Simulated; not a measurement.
# SrN, LDA: a self-consistent calculation at fixed positions

Program: an electronic-structure code (development build), plane waves with its own PAW datasets. The system is an isolated atom, molecule or cluster in a periodic box.

## Input

Lengths are in Å, energies in eV and positions fractional. Keys for the starting density, mixing and convergence are left out.

```yaml
crystal:
  lattice:
    - [11.811823, 0.0, 0.0]
    - [0.0, 11.395643, 0.0]
    - [0.0, 0.0, 13.188279]
  atoms:
    - { symbol: Sr, position: [0.145359, 0.056279, 0.796864] }
    - { symbol: "N", position: [0.027368, 0.003819, 0.96781] }
kpoints:
  mp_grid: { grid: [1, 1, 1], shift: [0.0, 0.0, 0.0] }
magnetization:
  spin_polarized: false
scf:
  occupations: { method: fermi_dirac }
  lower_state_search: "off"
hamiltonian:
  pseudopotentials: { kind: paw }
  xc: lda
basis:
  ecutwfc: 420
```

## Result

- Free energy: -3811.0763 eV per cell, -1905.5381 eV per atom (its zero depends on the PAW datasets)
- Energy extrapolated to zero smearing: -3810.9240 eV per cell
- Valence electrons: 15
- k-points at the start of the run: 1
- Spin: not polarised

Electrons near each atom are the smooth valence density's integral over a sphere (radii in Å: Sr 1.40, N 1.02). The spheres may overlap, only waves up to 11 Å⁻¹ are summed, and the values aren't ionic charges.

| Atom | Electrons |
|---|---|
| Sr 1 | 7.93 |
| N 2 | 4.21 |

Long-wave Fourier components of the smooth valence density, as its integral over the cell times exp(-iG·r), in electrons:

| h k l | d, Å | Re | Im |
|---|---|---|---|
| 0 0 1 | 13.188 | 7.94 | 9.61 |
| 1 0 0 | 11.812 | 10.7 | -7.91 |
| 0 1 0 | 11.396 | 13.7 | -3.18 |
| 1 0 1 | 8.799 | 13.1 | 3.17 |
| 1 0 -1 | 8.799 | 0.08 | -8.74 |
| 0 1 1 | 8.623 | 10.2 | 7.65 |
| 0 1 -1 | 8.623 | 4.62 | -9.53 |
| 1 1 0 | 8.201 | 7.58 | -8.95 |
| 1 -1 0 | 8.201 | 12.2 | -5.20 |
| 1 1 1 | 6.964 | 13.0 | 0.11 |
| 1 1 -1 | 6.964 | -1.82 | -6.43 |
| 1 -1 1 | 6.964 | 11.0 | 5.54 |
| 1 -1 -1 | 6.964 | 2.65 | -9.41 |
| 0 0 2 | 6.594 | -1.85 | 6.30 |

This state isn't known to be the ground state.
